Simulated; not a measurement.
# Co4Y2B4, PBE: a self-consistent calculation at fixed positions

Program: an electronic-structure code (development build), plane waves with its own PAW datasets. The cell is a known structure type with other elements put in, at an estimated volume. It was generated, and needn't be a real material.

## Input

Lengths are in Å, energies in eV and positions fractional. Keys for the starting density, mixing and convergence are left out.

```yaml
crystal:
  lattice:
    - [3.600175, 0.0, 0.0]
    - [0.0, 3.600175, 0.0]
    - [0.0, 0.0, 8.593738]
  atoms:
    - { symbol: Co, position: [0.75, 0.25, 0.0] }
    - { symbol: Co, position: [0.25, 0.75, 0.0] }
    - { symbol: Co, position: [0.25, 0.25, 0.626] }
    - { symbol: Co, position: [0.75, 0.75, 0.374] }
    - { symbol: "Y", position: [0.25, 0.25, 0.252] }
    - { symbol: "Y", position: [0.75, 0.75, 0.748] }
    - { symbol: B, position: [0.75, 0.25, 0.5] }
    - { symbol: B, position: [0.25, 0.75, 0.5] }
    - { symbol: B, position: [0.25, 0.25, 0.867] }
    - { symbol: B, position: [0.75, 0.75, 0.133] }
kpoints:
  mp_grid: { grid: [5, 5, 2], shift: [0.5, 0.5, 0.5] }
magnetization:
  spin_polarized: false
scf:
  occupations: { method: fermi_dirac, width: 0.0127 }
  lower_state_search: "off"
hamiltonian:
  pseudopotentials: { kind: paw }
  xc: pbe
basis:
  ecutwfc: 420
```

## Result

- Free energy: -28828.7971 eV per cell, -2882.8797 eV per atom (its zero depends on the PAW datasets)
- Energy extrapolated to zero smearing: -28828.7959 eV per cell
- Valence electrons: 102
- k-points at the start of the run: 6
- Spin: not polarised

Electrons near each atom are the smooth valence density's integral over a sphere (radii in Å: Co 1.39, Y 1.40, B 1.15). The spheres may overlap, only waves up to 11 Å⁻¹ are summed, and the values aren't ionic charges.

| Atom | Electrons |
|---|---|
| Co 1 | 17.26 |
| Co 2 | 17.26 |
| Co 3 | 17.38 |
| Co 4 | 17.38 |
| Y 5 | 9.13 |
| Y 6 | 9.13 |
| B 7 | 2.80 |
| B 8 | 2.80 |
| B 9 | 2.94 |
| B 10 | 2.94 |

Long-wave Fourier components of the smooth valence density, as its integral over the cell times exp(-iG·r), in electrons:

| h k l | d, Å | Re | Im |
|---|---|---|---|
| 0 0 1 | 8.594 | 7.68 | 0.00 |
| 0 0 2 | 4.297 | 17.6 | 0.00 |
| 0 1 1 | 3.321 | 9.45 | 0.00 |
| 0 1 -1 | 3.321 | -9.45 | 0.00 |
| 1 0 1 | 3.321 | 9.45 | 0.00 |
| 1 0 -1 | 3.321 | -9.45 | 0.00 |
| 0 0 3 | 2.865 | 38.3 | 0.00 |
| 0 1 2 | 2.760 | -21.5 | 0.00 |
| 0 1 -2 | 2.760 | 21.5 | 0.00 |
| 1 0 2 | 2.760 | -21.5 | 0.00 |
| 1 0 -2 | 2.760 | 21.5 | 0.00 |
| 1 1 0 | 2.546 | -8.61 | 0.00 |
| 1 -1 0 | 2.546 | 8.61 | 0.00 |
| 1 1 1 | 2.441 | 35.0 | 0.00 |

This state isn't known to be the ground state.
